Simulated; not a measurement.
# O8Ta2La2Te, r2SCAN: a self-consistent calculation at fixed positions

Program: an electronic-structure code (development build), plane waves with its own PAW datasets. The cell is a crystal's, with a point defect. It was generated, and needn't be a real material.

## Input

Lengths are in Å, energies in eV and positions fractional. Keys for the starting density, mixing and convergence are left out.

```yaml
crystal:
  lattice:
    - [-6.061717, -0.042176, -0.00056]
    - [0.00039, -0.002281, 4.194456]
    - [0.054704, 7.790754, 2.092996]
  atoms:
    - { symbol: O, position: [0.582831, 0.695593, 0.588601] }
    - { symbol: O, position: [0.088036, 0.272943, 0.4014] }
    - { symbol: Ta, position: [0.794399, 0.600936, 0.837338] }
    - { symbol: Ta, position: [0.296042, 0.378666, 0.169774] }
    - { symbol: O, position: [0.055177, 0.641682, 0.685859] }
    - { symbol: O, position: [0.541966, 0.35385, 0.329684] }
    - { symbol: La, position: [0.842107, 0.82005, 0.331748] }
    - { symbol: La, position: [0.338912, 0.142608, 0.666414] }
    - { symbol: O, position: [0.749792, 0.090207, 0.833833] }
    - { symbol: O, position: [0.268565, 0.92996, 0.16525] }
    - { symbol: O, position: [0.414225, 0.514565, 0.942604] }
    - { symbol: O, position: [0.92183, 0.445468, 0.046916] }
    - { symbol: Te, position: [0.008162, 0.077957, 0.999381] }
kpoints:
  mp_grid: { grid: [3, 5, 3], shift: [0.5, 0.5, 0.0] }
magnetization:
  spin_polarized: false
scf:
  occupations: { method: fermi_dirac }
  lower_state_search: "off"
hamiltonian:
  pseudopotentials: { kind: paw }
  xc: r2scan
total_charge: 1
basis:
  ecutwfc: 500
```

## Result

- Free energy: -43980.3306 eV per cell, -3383.1024 eV per atom (its zero depends on the PAW datasets)
- Energy extrapolated to zero smearing: -43980.2614 eV per cell
- Valence electrons: 111
- k-points at the start of the run: 23
- Spin: not polarised

Electrons near each atom are the smooth valence density's integral over a sphere (radii in Å: O 0.95, Ta 1.40, La 1.40, Te 1.40). The spheres may overlap, only waves up to 11 Å⁻¹ are summed, and the values aren't ionic charges.

| Atom | Electrons |
|---|---|
| O 1 | 5.59 |
| O 2 | 5.63 |
| Ta 3 | 11.69 |
| Ta 4 | 11.65 |
| O 5 | 5.62 |
| O 6 | 5.64 |
| La 7 | 8.06 |
| La 8 | 7.94 |
| O 9 | 5.78 |
| O 10 | 5.83 |
| O 11 | 5.68 |
| O 12 | 6.07 |
| Te 13 | 15.24 |

Long-wave Fourier components of the smooth valence density, as its integral over the cell times exp(-iG·r), in electrons:

| h k l | d, Å | Re | Im |
|---|---|---|---|
| 0 0 1 | 7.791 | 18.7 | 0.16 |
| 1 0 0 | 6.061 | 12.8 | -1.62 |
| 1 0 -1 | 4.817 | 26.3 | -0.14 |
| 1 0 1 | 4.752 | -0.05 | -0.60 |
| 0 1 0 | 4.051 | -6.40 | -7.59 |
| 0 1 1 | 4.049 | -9.37 | -7.87 |
| 0 0 2 | 3.896 | -1.92 | 1.91 |
| 1 1 0 | 3.374 | -3.93 | -2.68 |
| 1 -1 -1 | 3.373 | 0.01 | 11.8 |
| 1 -1 0 | 3.363 | 21.9 | -1.23 |
| 1 1 1 | 3.361 | 15.9 | -7.84 |
| 1 0 -2 | 3.298 | 30.8 | -3.26 |
| 0 1 -1 | 3.265 | 10.8 | -5.12 |
| 0 1 2 | 3.262 | 6.12 | -7.03 |

This state isn't known to be the ground state.
